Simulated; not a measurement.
# YOs2Si2, PBE0: a self-consistent calculation at fixed positions

Program: an electronic-structure code (development build), plane waves with its own PAW datasets. The cell is strained, with displaced atoms. It was generated, and needn't be a real material.

## Input

Lengths are in Å, energies in eV and positions fractional. Keys for the starting density, mixing and convergence are left out.

```yaml
crystal:
  lattice:
    - [-0.083229, 4.326975, -0.088599]
    - [4.141169, -0.083229, -0.001485]
    - [2.030709, 2.225683, -5.005857]
  atoms:
    - { symbol: "Y", position: [0.008171, 0.012275, 0.999528] }
    - { symbol: Os, position: [0.751125, 0.262438, 0.50633] }
    - { symbol: Os, position: [0.232202, 0.739323, 0.513373] }
    - { symbol: Si, position: [0.373284, 0.388694, 0.247847] }
    - { symbol: Si, position: [0.638467, 0.635239, 0.736572] }
kpoints:
  mp_grid: { grid: [3, 3, 2], shift: [0, 0, 0] }
magnetization:
  spin_polarized: false
scf:
  occupations: { method: gaussian, width: 0.05 }
hamiltonian:
  pseudopotentials: { kind: paw }
  xc: pbe0
basis:
  ecutwfc: 420
```

## Result

The hybrid ran on the mesh above. Its free energy and density were then corrected to a 5×5×4 mesh, by adding the change that a PBE run showed between the two meshes.

- Free energy: -27893.6597 eV per cell, -5578.7319 eV per atom (its zero depends on the PAW datasets)
- Valence electrons: 51
- k-points at the start of the run: 10
- Spin: not polarised

Electrons near each atom are the smooth valence density's integral over a sphere (radii in Å: Y 1.40, Os 1.40, Si 1.40). The spheres may overlap, only waves up to 11 Å⁻¹ are summed, and the values aren't ionic charges.

| Atom | Electrons |
|---|---|
| Y 1 | 8.74 |
| Os 2 | 15.04 |
| Os 3 | 15.03 |
| Si 4 | 3.78 |
| Si 5 | 4.08 |

Long-wave Fourier components of the smooth valence density, as its integral over the cell times exp(-iG·r), in electrons:

| h k l | d, Å | Re | Im |
|---|---|---|---|
| 0 0 1 | 4.958 | -18.0 | 1.64 |
| 1 0 1 | 4.023 | 3.19 | -0.37 |
| 1 0 0 | 3.903 | 5.56 | -0.18 |
| 0 1 1 | 3.822 | 5.28 | -0.51 |
| 0 1 0 | 3.817 | 2.36 | -0.30 |
| 1 -1 0 | 3.050 | -11.0 | -0.86 |
| 1 1 1 | 2.932 | -10.7 | -0.52 |
| 1 0 2 | 2.679 | 5.85 | -0.16 |
| 1 -1 1 | 2.630 | 20.0 | 0.07 |
| 0 1 2 | 2.585 | 4.78 | -0.22 |
| 0 1 -1 | 2.580 | 6.60 | -0.37 |
| 1 0 -1 | 2.574 | 3.97 | -0.46 |
| 1 -1 -1 | 2.566 | 19.0 | 1.90 |
| 1 1 2 | 2.557 | 19.0 | -1.65 |

This state isn't known to be the ground state.
